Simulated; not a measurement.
# NaYSe2F8, PBE: a self-consistent calculation at fixed positions

Program: an electronic-structure code (development build), plane waves with its own PAW datasets. The cell is a known structure type with other elements put in, then strained and with its atoms displaced. It was generated, and needn't be a real material.

## Input

Lengths are in Å, energies in eV and positions fractional. Keys for the starting density, mixing and convergence are left out.

```yaml
crystal:
  lattice:
    - [4.616952, 3.047533, -0.063742]
    - [4.478664, -2.837717, -0.224215]
    - [0.588422, -0.204288, -8.024327]
  atoms:
    - { symbol: Na, position: [0.997354, 0.005339, 0.502571] }
    - { symbol: "Y", position: [0.997535, 0.004452, 0.99969] }
    - { symbol: Se, position: [0.356835, 0.365284, 0.77318] }
    - { symbol: Se, position: [0.644291, 0.637422, 0.216987] }
    - { symbol: F, position: [0.252343, 0.234649, 0.954758] }
    - { symbol: F, position: [0.758635, 0.764161, 0.047299] }
    - { symbol: F, position: [0.274903, 0.286136, 0.575286] }
    - { symbol: F, position: [0.713429, 0.712093, 0.422948] }
    - { symbol: F, position: [0.723751, 0.245711, 0.791184] }
    - { symbol: F, position: [0.768795, 0.278015, 0.209018] }
    - { symbol: F, position: [0.276185, 0.760627, 0.206199] }
    - { symbol: F, position: [0.235989, 0.7337, 0.798441] }
kpoints:
  mp_grid: { grid: [4, 4, 3], shift: [0.5, 0.5, 0.5] }
magnetization:
  spin_polarized: false
scf:
  occupations: { method: fermi_dirac }
  lower_state_search: "off"
hamiltonian:
  pseudopotentials: { kind: paw }
  xc: pbe
basis:
  ecutwfc: 420
```

## Result

- Free energy: -22731.2208 eV per cell, -1894.2684 eV per atom (its zero depends on the PAW datasets)
- Energy extrapolated to zero smearing: -22731.0550 eV per cell
- Valence electrons: 108
- k-points at the start of the run: 24
- Spin: not polarised

Electrons near each atom are the smooth valence density's integral over a sphere (radii in Å: Na 1.40, Y 1.40, Se 1.40, F 0.96). The spheres may overlap, only waves up to 11 Å⁻¹ are summed, and the values aren't ionic charges.

| Atom | Electrons |
|---|---|
| Na 1 | 8.10 |
| Y 2 | 8.97 |
| Se 3 | 16.48 |
| Se 4 | 16.86 |
| F 5 | 6.84 |
| F 6 | 6.89 |
| F 7 | 6.71 |
| F 8 | 6.70 |
| F 9 | 6.77 |
| F 10 | 6.81 |
| F 11 | 6.77 |
| F 12 | 6.78 |

Long-wave Fourier components of the smooth valence density, as its integral over the cell times exp(-iG·r), in electrons:

| h k l | d, Å | Re | Im |
|---|---|---|---|
| 0 0 1 | 7.992 | 14.4 | 0.16 |
| 1 0 0 | 5.045 | -3.99 | 0.13 |
| 0 1 0 | 4.814 | -5.01 | -0.24 |
| 1 1 0 | 4.521 | 10.3 | -1.13 |
| 0 1 1 | 4.324 | 28.6 | 1.20 |
| 1 0 1 | 4.288 | 28.0 | 0.12 |
| 1 0 -1 | 4.244 | -29.7 | 0.40 |
| 1 1 1 | 4.128 | -27.7 | 0.42 |
| 0 0 2 | 3.996 | -13.1 | -1.40 |
| 0 1 -1 | 3.949 | -27.5 | 0.90 |
| 1 1 -1 | 3.767 | 33.7 | -0.68 |
| 0 1 2 | 3.243 | 29.3 | 0.63 |
| 1 1 2 | 3.166 | -23.2 | 0.65 |
| 1 0 2 | 3.150 | 27.8 | 0.00 |

This state isn't known to be the ground state.
